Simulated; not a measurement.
# Pt8Sr4Si7, PBE: a self-consistent calculation at fixed positions

Program: an electronic-structure code (development build), plane waves with its own PAW datasets. The cell is a crystal's, with a point defect. It was generated, and needn't be a real material.

## Input

Lengths are in Å, energies in eV and positions fractional. Keys for the starting density, mixing and convergence are left out.

```yaml
crystal:
  lattice:
    - [2.176902, 2.207652, 5.094487]
    - [6.51315, -2.115754, -5.126525]
    - [2.260022, 6.513107, -5.082967]
  atoms:
    - { symbol: Pt, position: [0.170416, 0.063173, 0.616974] }
    - { symbol: Pt, position: [0.663064, 0.536464, 0.586792] }
    - { symbol: Pt, position: [0.924456, 0.302081, 0.107364] }
    - { symbol: Pt, position: [0.41396, 0.819087, 0.135528] }
    - { symbol: Pt, position: [0.580816, 0.196274, 0.888096] }
    - { symbol: Pt, position: [0.049392, 0.666879, 0.885039] }
    - { symbol: Pt, position: [0.320676, 0.435304, 0.360089] }
    - { symbol: Pt, position: [0.794842, 0.924997, 0.36594] }
    - { symbol: Sr, position: [0.934824, 0.010502, 0.97213] }
    - { symbol: Sr, position: [0.497683, 0.491505, 0.996149] }
    - { symbol: Sr, position: [0.785204, 0.240199, 0.504629] }
    - { symbol: Sr, position: [0.216804, 0.745689, 0.506814] }
    - { symbol: Si, position: [0.205247, 0.169406, 0.295604] }
    - { symbol: Si, position: [0.716917, 0.676334, 0.320572] }
    - { symbol: Si, position: [0.939506, 0.425258, 0.838714] }
    - { symbol: Si, position: [0.405332, 0.899838, 0.816283] }
    - { symbol: Si, position: [0.533581, 0.092251, 0.184428] }
    - { symbol: Si, position: [0.271177, 0.309166, 0.68915] }
    - { symbol: Si, position: [0.797819, 0.864419, 0.660605] }
kpoints:
  mp_grid: { grid: [3, 3, 3], shift: [0.0, 0.0, 0.5] }
magnetization:
  spin_polarized: false
scf:
  occupations: { method: fermi_dirac }
  lower_state_search: "off"
hamiltonian:
  pseudopotentials: { kind: paw }
  xc: pbe
basis:
  ecutwfc: 420
```

## Result

- Free energy: -118823.5564 eV per cell, -6253.8714 eV per atom (its zero depends on the PAW datasets)
- Energy extrapolated to zero smearing: -118823.4048 eV per cell
- Valence electrons: 212
- k-points at the start of the run: 14
- Spin: not polarised

Electrons near each atom are the smooth valence density's integral over a sphere (radii in Å: Pt 1.40, Sr 1.40, Si 1.40). The spheres may overlap, only waves up to 11 Å⁻¹ are summed, and the values aren't ionic charges.

| Atom | Electrons |
|---|---|
| Pt 1 | 17.34 |
| Pt 2 | 17.20 |
| Pt 3 | 17.30 |
| Pt 4 | 16.99 |
| Pt 5 | 17.23 |
| Pt 6 | 17.22 |
| Pt 7 | 17.00 |
| Pt 8 | 17.30 |
| Sr 9 | 8.12 |
| Sr 10 | 8.07 |
| Sr 11 | 8.10 |
| Sr 12 | 8.07 |
| Si 13 | 3.56 |
| Si 14 | 4.15 |
| Si 15 | 4.47 |
| Si 16 | 3.55 |
| Si 17 | 3.78 |
| Si 18 | 3.61 |
| Si 19 | 3.56 |

Long-wave Fourier components of the smooth valence density, as its integral over the cell times exp(-iG·r), in electrons:

| h k l | d, Å | Re | Im |
|---|---|---|---|
| 0 0 1 | 7.962 | -0.17 | -1.74 |
| 0 1 0 | 7.582 | 1.37 | -6.46 |
| 0 1 1 | 6.799 | 3.94 | -6.91 |
| 1 0 0 | 5.638 | -0.35 | 5.34 |
| 1 -1 0 | 5.365 | 0.17 | 3.25 |
| 1 -1 -1 | 5.095 | -93.8 | 6.23 |
| 0 1 -1 | 4.730 | -3.00 | -2.77 |
| 1 0 -1 | 4.624 | 0.86 | -5.86 |
| 1 0 1 | 4.579 | 0.77 | 10.3 |
| 0 1 2 | 4.173 | -11.4 | -8.74 |
| 0 2 1 | 4.007 | 12.3 | 1.71 |
| 1 -1 1 | 4.000 | 4.18 | -0.23 |
| 1 1 0 | 3.986 | 21.3 | 1.34 |
| 0 0 2 | 3.981 | 24.2 | 4.09 |

This state isn't known to be the ground state.
